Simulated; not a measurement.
# Na4HgP2, RPBE: a self-consistent calculation at fixed positions

Program: an electronic-structure code (development build), plane waves with its own PAW datasets. The cell is a known structure type with other elements put in, at an estimated volume, with no exact symmetry. It was generated, and needn't be a real material.

## Input

Lengths are in Å, energies in eV and positions fractional. Keys for the starting density, mixing and convergence are left out.

```yaml
crystal:
  lattice:
    - [4.94738312, 0.02756924, -0.05763546]
    - [-2.44981564, 4.32321407, -0.01448612]
    - [-0.11353704, -2.9760218, 8.51132438]
  atoms:
    - { symbol: Na, position: [0.219309, 0.420838, 0.595704] }
    - { symbol: Na, position: [0.717825, 0.52286, 0.384739] }
    - { symbol: Hg, position: [0.962094, 0.024832, 0.028604] }
    - { symbol: P, position: [0.076659, 0.190783, 0.301497] }
    - { symbol: P, position: [0.952492, 0.802176, 0.710202] }
    - { symbol: Na, position: [0.430182, 0.761555, 0.239612] }
    - { symbol: Na, position: [0.612308, 0.178157, 0.789553] }
kpoints:
  mp_grid: { grid: [4, 5, 2], shift: [0.0, 0.0, 0.5] }
magnetization:
  spin_polarized: false
scf:
  occupations: { method: fermi_dirac }
  lower_state_search: "off"
hamiltonian:
  pseudopotentials: { kind: paw }
  xc: rpbe
basis:
  ecutwfc: 420
```

## Result

- Free energy: -21303.9195 eV per cell, -3043.4171 eV per atom (its zero depends on the PAW datasets)
- Energy extrapolated to zero smearing: -21303.9183 eV per cell
- Valence electrons: 66
- k-points at the start of the run: 20
- Spin: not polarised

Electrons near each atom are the smooth valence density's integral over a sphere (radii in Å: Na 1.40, Hg 1.40, P 1.39). The spheres may overlap, only waves up to 11 Å⁻¹ are summed, and the values aren't ionic charges.

| Atom | Electrons |
|---|---|
| Na 1 | 8.37 |
| Na 2 | 8.34 |
| Hg 3 | 18.66 |
| P 4 | 4.63 |
| P 5 | 4.30 |
| Na 6 | 8.32 |
| Na 7 | 8.28 |

Long-wave Fourier components of the smooth valence density, as its integral over the cell times exp(-iG·r), in electrons:

| h k l | d, Å | Re | Im |
|---|---|---|---|
| 0 0 1 | 8.479 | 5.05 | -4.21 |
| 0 1 -1 | 4.289 | 16.0 | -2.14 |
| 0 0 2 | 4.240 | -1.44 | -1.99 |
| 1 0 0 | 4.235 | 8.53 | 4.77 |
| 1 -1 0 | 4.225 | 12.9 | 9.11 |
| 1 0 -1 | 4.125 | 11.7 | 4.72 |
| 0 1 0 | 4.080 | 7.12 | -4.12 |
| 1 -1 1 | 4.041 | 13.0 | -1.50 |
| 0 1 -2 | 3.616 | 3.73 | -0.22 |
| 1 -1 -1 | 3.566 | 1.24 | 10.4 |
| 1 0 1 | 3.523 | 10.2 | 5.47 |
| 1 0 -2 | 3.341 | 33.5 | 9.40 |
| 0 1 1 | 3.268 | 34.5 | 0.06 |
| 1 -1 2 | 3.258 | 33.7 | -2.88 |

This state isn't known to be the ground state.
